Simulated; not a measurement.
# Se2W, revPBE0: a self-consistent calculation at fixed positions

Program: an electronic-structure code (development build), plane waves with its own PAW datasets. The cell is a known structure type with other elements put in, at an estimated volume. It was generated, and needn't be a real material.

## Input

Lengths are in Å, energies in eV and positions fractional. Keys for the starting density, mixing and convergence are left out.

```yaml
crystal:
  lattice:
    - [3.276598, 0.0, 0.0]
    - [-1.638299, 2.837621, 0.0]
    - [-1.638299, 0.945874, 6.433757]
  atoms:
    - { symbol: Se, position: [0.7497, 0.2503, 0.249] }
    - { symbol: W, position: [0.3333, 0.6667, 0.0] }
    - { symbol: Se, position: [0.5833, 0.4167, 0.75] }
kpoints:
  mp_grid: { grid: [4, 4, 2], shift: [0, 0, 0] }
magnetization:
  spin_polarized: false
scf:
  occupations: { method: fermi_dirac }
hamiltonian:
  pseudopotentials: { kind: paw }
  xc: revpbe0
basis:
  ecutwfc: 420
```

## Result

The hybrid ran on the mesh above. Its free energy and density were then corrected to a 6×6×3 mesh, by adding the change that a revPBE run showed between the two meshes.

- Free energy: -21339.0841 eV per cell, -7113.0280 eV per atom (its zero depends on the PAW datasets)
- Valence electrons: 46
- k-points at the start of the run: 14
- Spin: not polarised

Electrons near each atom are the smooth valence density's integral over a sphere (radii in Å: Se 1.40, W 1.40). The spheres may overlap, only waves up to 11 Å⁻¹ are summed, and the values aren't ionic charges.

| Atom | Electrons |
|---|---|
| Se 1 | 15.37 |
| W 2 | 12.70 |
| Se 3 | 15.36 |

Long-wave Fourier components of the smooth valence density, as its integral over the cell times exp(-iG·r), in electrons:

| h k l | d, Å | Re | Im |
|---|---|---|---|
| 0 0 1 | 6.434 | 12.0 | 0.00 |
| 0 0 2 | 3.217 | -14.8 | -0.14 |
| 1 0 0 | 2.807 | -12.4 | 9.78 |
| 0 1 0 | 2.807 | -12.4 | -9.78 |
| 1 -1 -1 | 2.807 | -12.4 | -9.79 |
| 1 0 -1 | 2.722 | -8.32 | 3.25 |
| 0 1 1 | 2.722 | -8.32 | -3.25 |
| 1 -1 0 | 2.722 | -8.32 | -3.24 |
| 1 0 1 | 2.446 | 1.97 | -12.8 |
| 0 1 -1 | 2.446 | 1.97 | 12.8 |
| 1 -1 -2 | 2.446 | 1.96 | 12.8 |
| 0 1 2 | 2.286 | 5.13 | 17.5 |
| 1 0 -2 | 2.286 | 5.13 | -17.5 |
| 1 -1 1 | 2.286 | 5.13 | 17.5 |

This state isn't known to be the ground state.
